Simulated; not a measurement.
# SeK, a composed functional: a self-consistent calculation at fixed positions

Program: an electronic-structure code (development build), plane waves with its own PAW datasets. The cell is a known structure type with other elements put in, at an estimated volume. It was generated, and needn't be a real material.

## Input

Lengths are in Å, energies in eV and positions fractional. Keys for the starting density, mixing and convergence are left out.

```yaml
crystal:
  lattice:
    - [0.0, 3.283762, 3.283762]
    - [3.283762, 0.0, 3.283762]
    - [3.283762, 3.283762, 0.0]
  atoms:
    - { symbol: Se, position: [0.5, 0.5, 0.5] }
    - { symbol: K, position: [0.0, 0.0, 0.0] }
kpoints:
  mp_grid: { grid: [3, 3, 3], shift: [0, 0, 0] }
magnetization:
  spin_polarized: false
scf:
  occupations: { method: gaussian, width: 0.1719 }
hamiltonian:
  pseudopotentials: { kind: paw }
  xc: { exchange: pbe, correlation: pbe, exx: { coeff: 0.187 } }
basis:
  ecutwfc: 420
```

## Result

The hybrid ran on the mesh above. Its free energy and density were then corrected to a 5×5×5 mesh, by adding the change that a PBE run showed between the two meshes.

- Free energy: -7009.2244 eV per cell, -3504.6122 eV per atom (its zero depends on the PAW datasets)
- Valence electrons: 25
- k-points at the start of the run: 4
- Spin: not polarised

Electrons near each atom are the smooth valence density's integral over a sphere (radii in Å: Se 1.40, K 1.40). The spheres may overlap, only waves up to 11 Å⁻¹ are summed, and the values aren't ionic charges.

| Atom | Electrons |
|---|---|
| Se 1 | 14.80 |
| K 2 | 7.83 |

Long-wave Fourier components of the smooth valence density, as its integral over the cell times exp(-iG·r), in electrons:

| h k l | d, Å | Re | Im |
|---|---|---|---|
| 0 1 0 | 3.792 | -6.37 | 0.00 |
| 1 0 0 | 3.792 | -6.37 | 0.00 |
| 0 0 1 | 3.792 | -6.37 | 0.00 |
| 1 1 1 | 3.792 | -6.37 | 0.00 |
| 0 1 1 | 3.284 | 16.9 | 0.00 |
| 1 0 1 | 3.284 | 16.9 | 0.00 |
| 1 1 0 | 3.284 | 16.9 | 0.00 |
| 1 -1 0 | 2.322 | 12.7 | 0.00 |
| 0 1 -1 | 2.322 | 12.7 | 0.00 |
| 1 0 -1 | 2.322 | 12.7 | 0.00 |
| 1 2 1 | 2.322 | 12.7 | 0.00 |
| 2 1 1 | 2.322 | 12.7 | 0.00 |
| 1 1 2 | 2.322 | 12.7 | 0.00 |
| 0 1 2 | 1.980 | -4.76 | 0.00 |

A later search on this cell and these settings reached a state 26 meV per atom lower, so the state above isn't the ground state.
